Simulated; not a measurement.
# Li2SnCu, PBE: a self-consistent calculation at fixed positions

Program: an electronic-structure code (development build), plane waves with its own PAW datasets. The cell is strained, with displaced atoms. It was generated, and needn't be a real material.

## Input

Lengths are in Å, energies in eV and positions fractional. Keys for the starting density, mixing and convergence are left out.

```yaml
crystal:
  lattice:
    - [-0.006746, 2.98245, 3.183088]
    - [3.312728, -0.035948, 3.212291]
    - [3.237826, 2.93675, 0.038954]
  atoms:
    - { symbol: Li, position: [0.482723, 0.570365, 0.511136] }
    - { symbol: Sn, position: [0.962843, 0.025906, 0.010548] }
    - { symbol: Cu, position: [0.767859, 0.709924, 0.796101] }
    - { symbol: Li, position: [0.329212, 0.184893, 0.301153] }
kpoints:
  mp_grid: { grid: [5, 5, 5], shift: [0.0, 0.5, 0.0] }
magnetization:
  spin_polarized: false
scf:
  occupations: { method: fermi_dirac, width: 0.0308 }
  lower_state_search: "off"
hamiltonian:
  pseudopotentials: { kind: paw }
  xc: pbe
basis:
  ecutwfc: 420
```

## Result

- Free energy: -13059.4126 eV per cell, -3264.8532 eV per atom (its zero depends on the PAW datasets)
- Energy extrapolated to zero smearing: -13059.4107 eV per cell
- Valence electrons: 39
- k-points at the start of the run: 63
- Spin: not polarised

Electrons near each atom are the smooth valence density's integral over a sphere (radii in Å: Li 1.40, Sn 1.40, Cu 1.40). The spheres may overlap, only waves up to 11 Å⁻¹ are summed, and the values aren't ionic charges.

| Atom | Electrons |
|---|---|
| Li 1 | 2.86 |
| Sn 2 | 12.41 |
| Cu 3 | 18.53 |
| Li 4 | 3.03 |

Long-wave Fourier components of the smooth valence density, as the integral over the cell of the density times exp(-iG·r), in electrons:

| h k l | d, Å | Re | Im |
|---|---|---|---|
| 0 1 0 | 3.674 | 4.44 | 12.7 |
| 1 0 0 | 3.634 | 7.90 | 15.8 |
| 1 1 1 | 3.618 | 6.04 | -12.8 |
| 0 0 1 | 3.562 | 11.1 | 12.6 |
| 0 1 1 | 3.277 | -6.82 | -2.58 |
| 1 1 0 | 3.178 | -6.35 | -1.94 |
| 1 0 1 | 2.977 | -4.76 | 8.47 |
| 1 2 1 | 2.306 | 21.2 | -0.89 |
| 1 0 -1 | 2.258 | 21.0 | 3.97 |
| 1 -1 0 | 2.233 | 19.3 | -2.48 |
| 2 1 1 | 2.176 | 19.7 | -3.42 |
| 1 1 2 | 2.175 | 19.2 | -7.22 |
| 0 1 -1 | 2.169 | 18.6 | 6.12 |
| 0 2 1 | 1.978 | 5.55 | -10.4 |

This state isn't known to be the ground state.
